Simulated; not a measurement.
# Ga2Ca2N2, PBE with spin-orbit coupling: a self-consistent calculation at fixed positions

Program: an electronic-structure code (development build), plane waves with its own PAW datasets. The cell is strained, with displaced atoms. It was generated, and needn't be a real material.

## Input

Lengths are in Å, energies in eV and positions fractional. Keys for the starting density, mixing and convergence are left out.

```yaml
crystal:
  lattice:
    - [3.590868, 8.4e-05, -0.002964]
    - [8.4e-05, 3.589817, -0.004916]
    - [-0.006275, -0.010407, 7.607217]
  atoms:
    - { symbol: Ga, position: [0.999256, 0.508268, 0.079509] }
    - { symbol: Ga, position: [0.496499, 0.017419, 0.913893] }
    - { symbol: Ca, position: [0.997495, 0.513873, 0.64953] }
    - { symbol: Ca, position: [0.510475, 0.005876, 0.341189] }
    - { symbol: "N", position: [0.973274, 0.482486, 0.326637] }
    - { symbol: "N", position: [0.509146, 0.008796, 0.672083] }
kpoints:
  mp_grid: { grid: [5, 5, 3], shift: [0.0, 0.0, 0.0] }
magnetization:
  noncollinear: true
  spin_orbit: true
scf:
  occupations: { method: fermi_dirac, width: 0.0208 }
hamiltonian:
  pseudopotentials: { kind: paw_fr }
  xc: pbe
basis:
  ecutwfc: 420
```

## Result

- Free energy: -11972.1060 eV per cell, -1995.3510 eV per atom (its zero depends on the PAW datasets)
- Energy extrapolated to zero smearing: -11972.1038 eV per cell
- Valence electrons: 56
- k-points at the start of the run: 38
- Spin: spinor wavefunctions, with every site's spin moment under 0.01 μB

Electrons near each atom are the smooth valence density's integral over a sphere (radii in Å: Ga 1.40, Ca 1.40, N 1.02). The spheres may overlap, only waves up to 11 Å⁻¹ are summed, and the values aren't ionic charges.

| Atom | Electrons |
|---|---|
| Ga 1 | 12.23 |
| Ga 2 | 12.31 |
| Ca 3 | 8.60 |
| Ca 4 | 8.61 |
| N 5 | 4.80 |
| N 6 | 4.82 |

Long-wave Fourier components of the smooth valence density, as its integral over the cell times exp(-iG·r), in electrons:

| h k l | d, Å | Re | Im |
|---|---|---|---|
| 0 0 1 | 7.607 | 6.44 | 0.12 |
| 0 0 2 | 3.804 | 0.88 | 0.11 |
| 1 0 0 | 3.591 | -0.03 | 1.26 |
| 0 1 0 | 3.590 | -0.01 | -0.91 |
| 0 1 -1 | 3.250 | 0.05 | -6.34 |
| 1 0 -1 | 3.249 | -0.81 | 5.17 |
| 1 0 1 | 3.245 | 0.70 | -6.78 |
| 0 1 1 | 3.243 | -0.02 | 5.62 |
| 0 1 -2 | 2.614 | -3.01 | -18.5 |
| 1 0 -2 | 2.613 | 1.42 | 18.0 |
| 1 0 2 | 2.609 | 0.81 | -19.2 |
| 0 1 2 | 2.607 | 0.75 | 18.5 |
| 1 1 0 | 2.539 | -31.8 | 1.46 |
| 1 -1 0 | 2.539 | -31.9 | -2.06 |

This state isn't known to be the ground state.
